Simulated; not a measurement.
# Cu2Al2O4, PBEsol: a self-consistent calculation at fixed positions

Program: an electronic-structure code (development build), plane waves with its own PAW datasets. The cell matches entry 1531583 of the Crystallography Open Database, at 0.981 times its volume per atom.

## Input

Lengths are in Å, energies in eV and positions fractional. Keys for the starting density, mixing and convergence are left out.

```yaml
crystal:
  lattice:
    - [2.80094482, 0.0, 0.0]
    - [-1.40047241, 2.42569372, 0.0]
    - [0.0, 0.0, 11.2005004]
  atoms:
    - { symbol: Cu, position: [0.3333, 0.6667, 0.25] }
    - { symbol: Cu, position: [0.6666, 0.3333, 0.75] }
    - { symbol: Al, position: [0.0, 0.0, 0.0] }
    - { symbol: Al, position: [0.0, 0.0, 0.5] }
    - { symbol: O, position: [0.3333, 0.6667, 0.0843] }
    - { symbol: O, position: [0.6666, 0.3333, 0.5843] }
    - { symbol: O, position: [0.3333, 0.6667, 0.4157] }
    - { symbol: O, position: [0.6667, 0.3334, 0.9157] }
kpoints:
  mp_grid: { grid: [7, 7, 2], shift: [0.0, 0.0, 0.5] }
magnetization:
  spin_polarized: true
scf:
  occupations: { method: cold, width: 0.0138 }
hamiltonian:
  pseudopotentials: { kind: paw }
  xc: pbesol
basis:
  ecutwfc: 420
```

## Result

- Free energy: -16476.5665 eV per cell, -2059.5708 eV per atom (its zero depends on the PAW datasets)
- Energy extrapolated to zero smearing: -16476.5665 eV per cell
- Valence electrons: 68
- k-points at the start of the run: 49
- Spin: collinear, with every site's spin moment under 0.01 μB

Electrons near each atom are the smooth valence density's integral over a sphere (radii in Å: Cu 1.40, Al 1.40, O 0.95). The spheres may overlap, only waves up to 11 Å⁻¹ are summed, and the values aren't ionic charges.

| Atom | Electrons |
|---|---|
| Cu 1 | 18.99 |
| Cu 2 | 18.99 |
| Al 3 | 4.43 |
| Al 4 | 4.43 |
| O 5 | 5.88 |
| O 6 | 5.88 |
| O 7 | 5.88 |
| O 8 | 5.88 |

Long-wave Fourier components of the smooth valence density, as its integral over the cell times exp(-iG·r), in electrons:

| h k l | d, Å | Re | Im |
|---|---|---|---|
| 0 0 2 | 5.600 | -20.3 | 0.00 |
| 0 0 4 | 2.800 | 20.1 | 0.00 |
| 0 1 0 | 2.426 | -20.4 | 0.00 |
| 1 0 0 | 2.426 | -20.4 | -0.01 |
| 1 -1 0 | 2.426 | -20.4 | -0.01 |
| 0 1 1 | 2.371 | 28.7 | 0.00 |
| 0 1 -1 | 2.371 | -28.7 | 0.00 |
| 1 0 1 | 2.371 | -28.7 | -0.01 |
| 1 0 -1 | 2.371 | 28.7 | 0.01 |
| 1 -1 1 | 2.371 | 28.7 | 0.01 |
| 1 -1 -1 | 2.371 | -28.7 | -0.01 |
| 0 1 2 | 2.226 | 8.88 | 0.00 |
| 0 1 -2 | 2.226 | 8.88 | 0.00 |
| 1 0 2 | 2.226 | 8.88 | 0.00 |

This state isn't known to be the ground state.
